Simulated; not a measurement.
# Be16B4, a composed functional: a self-consistent calculation at fixed positions

Program: an electronic-structure code (development build), plane waves with its own PAW datasets. The cell is disordered. It was generated, and needn't be a real material.

## Input

Lengths are in Å, energies in eV and positions fractional. Keys for the starting density, mixing and convergence are left out.

```yaml
crystal:
  lattice:
    - [4.372477, -0.088224, 1.892465]
    - [0.542383, 5.899803, -0.036072]
    - [-4.225977, 0.212521, 4.381025]
  atoms:
    - { symbol: Be, position: [0.102341, 0.478963, 0.45278] }
    - { symbol: Be, position: [0.946841, 0.184766, 0.16576] }
    - { symbol: Be, position: [0.147885, 0.864088, 0.215195] }
    - { symbol: Be, position: [0.74802, 0.918285, 0.279909] }
    - { symbol: Be, position: [0.290282, 0.161223, 0.720714] }
    - { symbol: Be, position: [0.442855, 0.172207, 0.104648] }
    - { symbol: Be, position: [0.368654, 0.143506, 0.412377] }
    - { symbol: Be, position: [0.555774, 0.90655, 0.924219] }
    - { symbol: B, position: [0.801773, 0.606912, 0.166018] }
    - { symbol: B, position: [0.081301, 0.428472, 0.799422] }
    - { symbol: B, position: [0.408374, 0.50334, 0.073692] }
    - { symbol: B, position: [0.130664, 0.974792, 0.907019] }
    - { symbol: Be, position: [0.558523, 0.45191, 0.523254] }
    - { symbol: Be, position: [0.526411, 0.817318, 0.513709] }
    - { symbol: Be, position: [0.908861, 0.704225, 0.900883] }
    - { symbol: Be, position: [0.731654, 0.394695, 0.894334] }
    - { symbol: Be, position: [0.381583, 0.619517, 0.754637] }
    - { symbol: Be, position: [0.71957, 0.089484, 0.722495] }
    - { symbol: Be, position: [0.862215, 0.211094, 0.473014] }
    - { symbol: Be, position: [0.98638, 0.802298, 0.607688] }
kpoints:
  mp_grid: { grid: [4, 3, 3], shift: [0.0, 0.5, 0.0] }
magnetization:
  spin_polarized: false
scf:
  occupations: { method: fermi_dirac, width: 0.0166 }
  lower_state_search: "off"
hamiltonian:
  pseudopotentials: { kind: paw }
  xc: { exchange: r2scan, correlation: pbe }
basis:
  ecutwfc: 500
```

## Result

- Free energy: -2107.6122 eV per cell, -105.3806 eV per atom (its zero depends on the PAW datasets)
- Energy extrapolated to zero smearing: -2107.6105 eV per cell
- Valence electrons: 44
- k-points at the start of the run: 19
- Spin: not polarised

Electrons near each atom are the smooth valence density's integral over a sphere (radii in Å: Be 1.31, B 1.15). The spheres may overlap, only waves up to 11 Å⁻¹ are summed, and the values aren't ionic charges.

| Atom | Electrons |
|---|---|
| Be 1 | 2.39 |
| Be 2 | 2.29 |
| Be 3 | 2.36 |
| Be 4 | 2.61 |
| Be 5 | 2.59 |
| Be 6 | 2.55 |
| Be 7 | 2.59 |
| Be 8 | 2.57 |
| B 9 | 2.89 |
| B 10 | 2.95 |
| B 11 | 2.73 |
| B 12 | 3.05 |
| Be 13 | 2.22 |
| Be 14 | 2.33 |
| Be 15 | 2.73 |
| Be 16 | 2.66 |
| Be 17 | 2.72 |
| Be 18 | 2.64 |
| Be 19 | 2.45 |
| Be 20 | 2.41 |

Long-wave Fourier components of the smooth valence density, as its integral over the cell times exp(-iG·r), in electrons:

| h k l | d, Å | Re | Im |
|---|---|---|---|
| 0 1 0 | 5.913 | -0.47 | -0.13 |
| 0 0 1 | 5.701 | 3.12 | 2.04 |
| 1 0 0 | 4.454 | 1.01 | -0.05 |
| 1 0 -1 | 4.321 | -1.66 | -1.41 |
| 0 1 -1 | 4.128 | -1.29 | 1.48 |
| 0 1 1 | 4.080 | -0.30 | 0.75 |
| 1 1 0 | 3.656 | -0.93 | 0.21 |
| 1 1 -1 | 3.597 | 0.94 | -0.88 |
| 1 -1 0 | 3.467 | 1.25 | -0.88 |
| 1 -1 -1 | 3.389 | 2.69 | -0.62 |
| 1 0 1 | 3.032 | 2.11 | 0.32 |
| 0 2 0 | 2.956 | 2.95 | -0.14 |
| 1 0 -2 | 2.908 | -2.95 | -2.08 |
| 0 0 2 | 2.851 | -0.23 | 0.14 |

This state isn't known to be the ground state.
